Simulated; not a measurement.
# Ru2N2, PBEsol +U: a self-consistent calculation at fixed positions

Program: an electronic-structure code (development build), plane waves with its own PAW datasets. The cell is a known structure type with other elements put in, at an estimated volume. It was generated, and needn't be a real material.

## Input

Lengths are in Å, energies in eV and positions fractional. Keys for the starting density, mixing and convergence are left out.

```yaml
crystal:
  lattice:
    - [2.18113986, 2.18113986, 0.0]
    - [-2.18113986, 2.18113986, 0.0]
    - [0.0, 0.0, 4.36227973]
  atoms:
    - { symbol: Ru, position: [0.0, 0.0, 0.0], spin: 5.0 }
    - { symbol: Ru, position: [0.5, 0.5, 0.5], spin: 5.0 }
    - { symbol: "N", position: [0.0, 0.0, 0.5] }
    - { symbol: "N", position: [0.5, 0.5, 0.0] }
kpoints:
  mp_grid: { grid: [6, 6, 4], shift: [0.0, 0.0, 0.5] }
magnetization:
  spin_polarized: true
scf:
  occupations: { method: fermi_dirac }
hamiltonian:
  pseudopotentials: { kind: paw }
  xc: pbesol
  hubbard:
    projectors: all-electron-ortho-atomic
    sites: [{ species: Ru, l: d, u_eff: 3.32 }]
basis:
  ecutwfc: 420
```

## Result

- Free energy: -12381.0842 eV per cell, -3095.2710 eV per atom (its zero depends on the PAW datasets)
- Energy extrapolated to zero smearing: -12381.0601 eV per cell
- Valence electrons: 42
- k-points at the start of the run: 72 (the crystal's symmetry wasn't imposed)
- Spin: collinear
- Total spin moment of the cell: about 2.3 μB

Electrons near each atom are the smooth valence density's integral over a sphere (radii in Å: Ru 1.40, N 1.02). The spheres may overlap, only waves up to 11 Å⁻¹ are summed, and the values aren't ionic charges. The spin moments are the program's own, from other spheres that don't overlap.

| Atom | Electrons | Spin moment, μB |
|---|---|---|
| Ru 1 | 15.27 | 0.86 |
| Ru 2 | 15.27 | 0.86 |
| N 3 | 4.88 | 0.09 |
| N 4 | 4.88 | 0.09 |

Long-wave Fourier components of the smooth valence density, as its integral over the cell times exp(-iG·r), in electrons:

| h k l | d, Å | Re | Im |
|---|---|---|---|
| 0 1 1 | 2.519 | 10.5 | 0.00 |
| 0 1 -1 | 2.519 | 10.4 | 0.00 |
| 1 0 1 | 2.519 | 10.4 | 0.00 |
| 1 0 -1 | 2.519 | 10.4 | 0.00 |
| 0 0 2 | 2.181 | 18.0 | 0.00 |
| 1 1 0 | 2.181 | 17.8 | 0.00 |
| 1 -1 0 | 2.181 | 17.8 | 0.00 |
| 1 1 1 | 1.951 | 0.03 | 0.00 |
| 1 1 -1 | 1.951 | 0.18 | 0.00 |
| 1 -1 1 | 1.951 | -0.18 | 0.00 |
| 1 -1 -1 | 1.951 | -0.03 | 0.00 |
| 1 0 2 | 1.781 | -0.08 | 0.00 |
| 1 0 -2 | 1.781 | 0.08 | 0.00 |
| 1 1 2 | 1.542 | 9.07 | 0.00 |

This state isn't known to be the ground state.
